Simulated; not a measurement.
# Au, r2SCAN: a self-consistent calculation at fixed positions

Program: an electronic-structure code (development build), plane waves with its own PAW datasets. The cell is a known structure type with other elements put in, at an estimated volume. It was generated, and needn't be a real material.

## Input

Lengths are in Å, energies in eV and positions fractional. Keys for the starting density, mixing and convergence are left out.

```yaml
crystal:
  lattice:
    - [0.0, 1.995601, 1.995601]
    - [1.995601, 0.0, 1.995601]
    - [1.995601, 1.995601, 0.0]
  atoms:
    - { symbol: Au, position: [0.0, 0.0, 0.0] }
kpoints:
  mp_grid: { grid: [8, 8, 8], shift: [0.0, 0.0, 0.0] }
magnetization:
  spin_polarized: false
scf:
  occupations: { method: fermi_dirac }
  lower_state_search: "off"
hamiltonian:
  pseudopotentials: { kind: paw }
  xc: r2scan
basis:
  ecutwfc: 500
```

## Result

- Free energy: -13163.3768 eV per cell, -13163.3768 eV per atom (its zero depends on the PAW datasets)
- Energy extrapolated to zero smearing: -13163.3682 eV per cell
- Valence electrons: 19
- k-points at the start of the run: 29
- Spin: not polarised

Electrons near each atom are the smooth valence density's integral over a sphere (radii in Å: Au 1.40). The spheres may overlap, only waves up to 11 Å⁻¹ are summed, and the values aren't ionic charges.

| Atom | Electrons |
|---|---|
| Au 1 | 18.03 |

Long-wave Fourier components of the smooth valence density, as its integral over the cell times exp(-iG·r), in electrons:

| h k l | d, Å | Re | Im |
|---|---|---|---|
| 0 0 1 | 2.304 | 8.77 | 0.00 |
| 0 1 0 | 2.304 | 8.77 | 0.00 |
| 1 0 0 | 2.304 | 8.77 | 0.00 |
| 1 1 1 | 2.304 | 8.77 | 0.00 |
| 0 1 1 | 1.996 | 7.06 | 0.00 |
| 1 0 1 | 1.996 | 7.06 | 0.00 |
| 1 1 0 | 1.996 | 7.06 | 0.00 |
| 0 1 -1 | 1.411 | 3.16 | 0.00 |
| 1 0 -1 | 1.411 | 3.16 | 0.00 |
| 1 1 2 | 1.411 | 3.16 | 0.00 |
| 1 2 1 | 1.411 | 3.16 | 0.00 |
| 1 -1 0 | 1.411 | 3.16 | 0.00 |
| 2 1 1 | 1.411 | 3.16 | 0.00 |
| 0 1 2 | 1.203 | 1.72 | 0.00 |

This state isn't known to be the ground state.
